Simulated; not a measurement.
# Pd4Ir2Ca4, PBE: a self-consistent calculation at fixed positions

Program: an electronic-structure code (development build), plane waves with its own PAW datasets. The cell is disordered. It was generated, and needn't be a real material.

## Input

Lengths are in Å, energies in eV and positions fractional. Keys for the starting density, mixing and convergence are left out.

```yaml
crystal:
  lattice:
    - [6.665837, 0.593103, -0.648941]
    - [1.304302, 5.360426, -1.010952]
    - [-0.159651, -1.047066, 6.55836]
  atoms:
    - { symbol: Pd, position: [0.891001, 0.952059, 0.869489] }
    - { symbol: Pd, position: [0.697981, 0.677183, 0.546202] }
    - { symbol: Pd, position: [0.964095, 0.407266, 0.926344] }
    - { symbol: Pd, position: [0.683032, 0.858508, 0.130507] }
    - { symbol: Ir, position: [0.775924, 0.187059, 0.564821] }
    - { symbol: Ir, position: [0.427037, 0.163737, 0.700131] }
    - { symbol: Ca, position: [0.275744, 0.186536, 0.277939] }
    - { symbol: Ca, position: [0.574516, 0.402822, 0.123731] }
    - { symbol: Ca, position: [0.321264, 0.720778, 0.736094] }
    - { symbol: Ca, position: [0.101958, 0.764969, 0.302869] }
kpoints:
  mp_grid: { grid: [3, 4, 3], shift: [0.0, 0.5, 0.0] }
magnetization:
  spin_polarized: false
scf:
  occupations: { method: fermi_dirac }
  lower_state_search: "off"
hamiltonian:
  pseudopotentials: { kind: paw }
  xc: pbe
basis:
  ecutwfc: 420
```

## Result

- Free energy: -59028.5748 eV per cell, -5902.8575 eV per atom (its zero depends on the PAW datasets)
- Energy extrapolated to zero smearing: -59028.4364 eV per cell
- Valence electrons: 146
- k-points at the start of the run: 18
- Spin: not polarised

Electrons near each atom are the smooth valence density's integral over a sphere (radii in Å: Pd 1.40, Ir 1.40, Ca 1.40). The spheres may overlap, only waves up to 11 Å⁻¹ are summed, and the values aren't ionic charges.

| Atom | Electrons |
|---|---|
| Pd 1 | 17.29 |
| Pd 2 | 17.22 |
| Pd 3 | 17.19 |
| Pd 4 | 17.28 |
| Ir 5 | 15.74 |
| Ir 6 | 15.81 |
| Ca 7 | 8.55 |
| Ca 8 | 8.61 |
| Ca 9 | 8.56 |
| Ca 10 | 8.59 |

Long-wave Fourier components of the smooth valence density, as its integral over the cell times exp(-iG·r), in electrons:

| h k l | d, Å | Re | Im |
|---|---|---|---|
| 1 0 0 | 6.340 | -0.30 | 35.2 |
| 0 0 1 | 6.260 | 3.82 | 18.4 |
| 0 1 0 | 5.029 | 13.3 | 0.54 |
| 1 1 0 | 4.709 | -13.0 | 8.29 |
| 0 1 -1 | 4.696 | -11.6 | -3.32 |
| 1 0 -1 | 4.510 | 20.8 | -3.78 |
| 1 1 -1 | 4.487 | -7.03 | -1.74 |
| 1 0 1 | 4.400 | 12.5 | 4.81 |
| 1 -1 0 | 3.455 | 8.08 | 3.34 |
| 0 1 1 | 3.435 | 8.98 | 3.67 |
| 1 -1 1 | 3.318 | -3.45 | 1.80 |
| 1 1 1 | 3.305 | -6.47 | 11.8 |
| 2 0 0 | 3.170 | -11.7 | 8.56 |
| 2 1 0 | 3.156 | 11.1 | -1.87 |

This state isn't known to be the ground state.
